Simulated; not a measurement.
# Sr2Ni2O4, r2SCAN: a self-consistent calculation at fixed positions

Program: an electronic-structure code (development build), plane waves with its own PAW datasets. The cell is strained, with displaced atoms. It was generated, and needn't be a real material.

## Input

Lengths are in Å, energies in eV and positions fractional. Keys for the starting density, mixing and convergence are left out.

```yaml
crystal:
  lattice:
    - [3.557758, 0.012737, 0.026493]
    - [1.749781, -8.033685, 0.052771]
    - [-0.028964, 0.018914, -3.915974]
  atoms:
    - { symbol: Sr, position: [0.334034, 0.338489, 0.758144] }
    - { symbol: Sr, position: [0.674338, 0.662453, 0.250314] }
    - { symbol: Ni, position: [0.062034, 0.879011, 0.747905] }
    - { symbol: Ni, position: [0.934654, 0.119534, 0.256866] }
    - { symbol: O, position: [0.95449, 0.112769, 0.750304] }
    - { symbol: O, position: [0.057118, 0.890427, 0.253727] }
    - { symbol: O, position: [0.194323, 0.636043, 0.748741] }
    - { symbol: O, position: [0.820603, 0.362699, 0.255005] }
kpoints:
  mp_grid: { grid: [5, 3, 5], shift: [0.0, 0.5, 0.0] }
magnetization:
  spin_polarized: false
scf:
  occupations: { method: fermi_dirac }
  lower_state_search: "off"
hamiltonian:
  pseudopotentials: { kind: paw }
  xc: r2scan
basis:
  ecutwfc: 500
```

## Result

- Free energy: -21080.7318 eV per cell, -2635.0915 eV per atom (its zero depends on the PAW datasets)
- Energy extrapolated to zero smearing: -21080.6795 eV per cell
- Valence electrons: 80
- k-points at the start of the run: 38
- Spin: not polarised

Electrons near each atom are the smooth valence density's integral over a sphere (radii in Å: Sr 1.40, Ni 1.38, O 0.95). The spheres may overlap, only waves up to 11 Å⁻¹ are summed, and the values aren't ionic charges.

| Atom | Electrons |
|---|---|
| Sr 1 | 8.15 |
| Sr 2 | 8.14 |
| Ni 3 | 18.09 |
| Ni 4 | 18.15 |
| O 5 | 5.72 |
| O 6 | 5.73 |
| O 7 | 5.68 |
| O 8 | 5.68 |

Long-wave Fourier components of the smooth valence density, as its integral over the cell times exp(-iG·r), in electrons:

| h k l | d, Å | Re | Im |
|---|---|---|---|
| 0 1 0 | 8.040 | 17.1 | 0.02 |
| 0 2 0 | 4.020 | -3.54 | 0.01 |
| 0 0 1 | 3.916 | -0.87 | 0.02 |
| 0 1 -1 | 3.534 | 11.0 | 0.25 |
| 0 1 1 | 3.507 | -12.3 | -0.14 |
| 1 0 0 | 3.479 | 34.1 | -0.10 |
| 1 1 0 | 3.468 | 34.8 | -0.05 |
| 1 -1 0 | 2.974 | 16.0 | 0.16 |
| 1 2 0 | 2.954 | 16.4 | 0.04 |
| 0 2 -1 | 2.819 | 16.6 | 0.69 |
| 0 2 1 | 2.791 | -16.8 | 0.09 |
| 0 3 0 | 2.680 | -5.44 | -0.09 |
| 1 1 -1 | 2.618 | 19.0 | 0.10 |
| 1 0 -1 | 2.617 | -22.6 | -0.06 |

This state isn't known to be the ground state.
